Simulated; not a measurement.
# Zr6Bi6, r2SCAN with spin-orbit coupling: a self-consistent calculation at fixed positions

Program: an electronic-structure code (development build), plane waves with its own PAW datasets. The cell is strained, with displaced atoms. It was generated, and needn't be a real material.

## Input

Lengths are in Å, energies in eV and positions fractional. Keys for the starting density, mixing and convergence are left out.

```yaml
crystal:
  lattice:
    - [3.946611, 0.041232, -0.045043]
    - [1.915754, -5.249786, -0.041381]
    - [0.167246, -0.050169, -14.615173]
  atoms:
    - { symbol: Zr, position: [0.004747, 0.880622, 0.897891] }
    - { symbol: Zr, position: [0.992577, 0.118731, 0.389696] }
    - { symbol: Zr, position: [0.93916, 0.156516, 0.103548] }
    - { symbol: Zr, position: [0.085482, 0.85239, 0.605338] }
    - { symbol: Zr, position: [0.351786, 0.231393, 0.75482] }
    - { symbol: Zr, position: [0.661856, 0.748979, 0.248485] }
    - { symbol: Bi, position: [0.723685, 0.665176, 0.732772] }
    - { symbol: Bi, position: [0.31666, 0.358439, 0.260952] }
    - { symbol: Bi, position: [0.676811, 0.737957, 0.451424] }
    - { symbol: Bi, position: [0.264214, 0.292815, 0.960691] }
    - { symbol: Bi, position: [0.393221, 0.284783, 0.535787] }
    - { symbol: Bi, position: [0.691594, 0.721155, 0.04745] }
kpoints:
  mp_grid: { grid: [5, 4, 2], shift: [0.0, 0.5, 0.0] }
magnetization:
  noncollinear: true
  spin_orbit: true
scf:
  occupations: { method: cold, width: 0.1237 }
hamiltonian:
  pseudopotentials: { kind: paw_fr }
  xc: r2scan
basis:
  ecutwfc: 500
```

## Result

- Free energy: -99407.1348 eV per cell, -8283.9279 eV per atom (its zero depends on the PAW datasets)
- Energy extrapolated to zero smearing: -99407.1366 eV per cell
- Valence electrons: 162
- k-points at the start of the run: 20
- Spin: spinor wavefunctions, with every site's spin moment under 0.01 μB

Electrons near each atom are the smooth valence density's integral over a sphere (radii in Å: Zr 1.40, Bi 1.40). The spheres may overlap, only waves up to 11 Å⁻¹ are summed, and the values aren't ionic charges.

| Atom | Electrons |
|---|---|
| Zr 1 | 9.95 |
| Zr 2 | 10.02 |
| Zr 3 | 9.99 |
| Zr 4 | 10.00 |
| Zr 5 | 9.87 |
| Zr 6 | 9.96 |
| Bi 7 | 13.19 |
| Bi 8 | 13.19 |
| Bi 9 | 13.15 |
| Bi 10 | 13.19 |
| Bi 11 | 13.07 |
| Bi 12 | 13.17 |

Long-wave Fourier components of the smooth valence density, as its integral over the cell times exp(-iG·r), in electrons:

| h k l | d, Å | Re | Im |
|---|---|---|---|
| 0 0 1 | 14.612 | -1.71 | -2.27 |
| 0 0 2 | 7.306 | 8.70 | 0.17 |
| 0 1 0 | 5.269 | 2.93 | 1.27 |
| 0 1 1 | 4.969 | -5.95 | -0.49 |
| 0 1 -1 | 4.945 | 4.73 | -4.72 |
| 0 0 3 | 4.871 | 6.18 | -2.28 |
| 0 1 2 | 4.289 | 13.3 | 1.54 |
| 0 1 -2 | 4.259 | 5.55 | -4.66 |
| 1 0 0 | 3.721 | -2.04 | 2.27 |
| 1 1 0 | 3.669 | -29.9 | 2.97 |
| 0 0 4 | 3.653 | 25.1 | 0.78 |
| 1 0 1 | 3.623 | 14.7 | 2.74 |
| 0 1 3 | 3.590 | 5.34 | -0.10 |
| 1 0 -1 | 3.590 | 1.50 | -0.64 |

This state isn't known to be the ground state.
